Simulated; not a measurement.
# TiLi2O2, CAM-B3LYP: a self-consistent calculation at fixed positions

Program: an electronic-structure code (development build), plane waves with its own PAW datasets. The cell is a known structure type with other elements put in, at an estimated volume. It was generated, and needn't be a real material.

## Input

Lengths are in Å, energies in eV and positions fractional. Keys for the starting density, mixing and convergence are left out.

```yaml
crystal:
  lattice:
    - [0.0, 2.869385, 0.0]
    - [3.864739, 0.0, 0.0]
    - [1.93237, 1.434693, -4.659783]
  atoms:
    - { symbol: Ti, position: [0.0, 0.5, 0.0], spin: 1.0 }
    - { symbol: Li, position: [0.293, 0.793, 0.414], spin: 0.0 }
    - { symbol: Li, position: [0.707, 0.207, 0.586], spin: 0.0 }
    - { symbol: O, position: [0.356, 0.356, 0.288], spin: 0.0 }
    - { symbol: O, position: [0.644, 0.644, 0.712], spin: 0.0 }
kpoints:
  mp_grid: { grid: [7, 5, 4], shift: [0, 0, 0] }
magnetization:
  spin_polarized: true
scf:
  occupations: { method: fermi_dirac }
hamiltonian:
  pseudopotentials: { kind: paw }
  xc: cam_b3lyp
basis:
  ecutwfc: 420
```

## Result

- Free energy: -4059.2467 eV per cell, -811.8493 eV per atom (its zero depends on the PAW datasets)
- Energy extrapolated to zero smearing: -4059.2467 eV per cell
- Valence electrons: 30
- k-points at the start of the run: 71
- Spin: collinear, with every site's spin moment under 0.01 μB

Electrons near each atom are the smooth valence density's integral over a sphere (radii in Å: Ti 1.40, Li 1.40, O 0.95). The spheres may overlap, only waves up to 11 Å⁻¹ are summed, and the values aren't ionic charges.

| Atom | Electrons |
|---|---|
| Ti 1 | 11.62 |
| Li 2 | 3.58 |
| Li 3 | 3.58 |
| O 4 | 5.83 |
| O 5 | 5.83 |

Long-wave Fourier components of the smooth valence density, as its integral over the cell times exp(-iG·r), in electrons:

| h k l | d, Å | Re | Im |
|---|---|---|---|
| 0 0 1 | 4.660 | 2.89 | 0.00 |
| 0 1 1 | 3.570 | -13.1 | 0.00 |
| 0 1 0 | 3.570 | -13.1 | 0.00 |
| 1 0 0 | 2.742 | 0.62 | 0.00 |
| 1 0 1 | 2.742 | 0.62 | 0.00 |
| 0 1 2 | 2.421 | -1.32 | 0.00 |
| 0 1 -1 | 2.421 | -1.32 | 0.00 |
| 0 0 2 | 2.330 | 0.92 | 0.00 |
| 1 1 1 | 2.304 | -1.63 | 0.00 |
| 1 -1 0 | 2.304 | -1.63 | 0.00 |
| 1 0 2 | 2.108 | 13.6 | 0.00 |
| 1 0 -1 | 2.108 | 13.6 | 0.00 |
| 1 1 2 | 2.065 | -3.89 | 0.00 |
| 1 1 0 | 2.065 | -3.89 | 0.00 |

This state isn't known to be the ground state. A hybrid can settle in a wrong state on a partly filled d or f shell, so these values are doubtful.
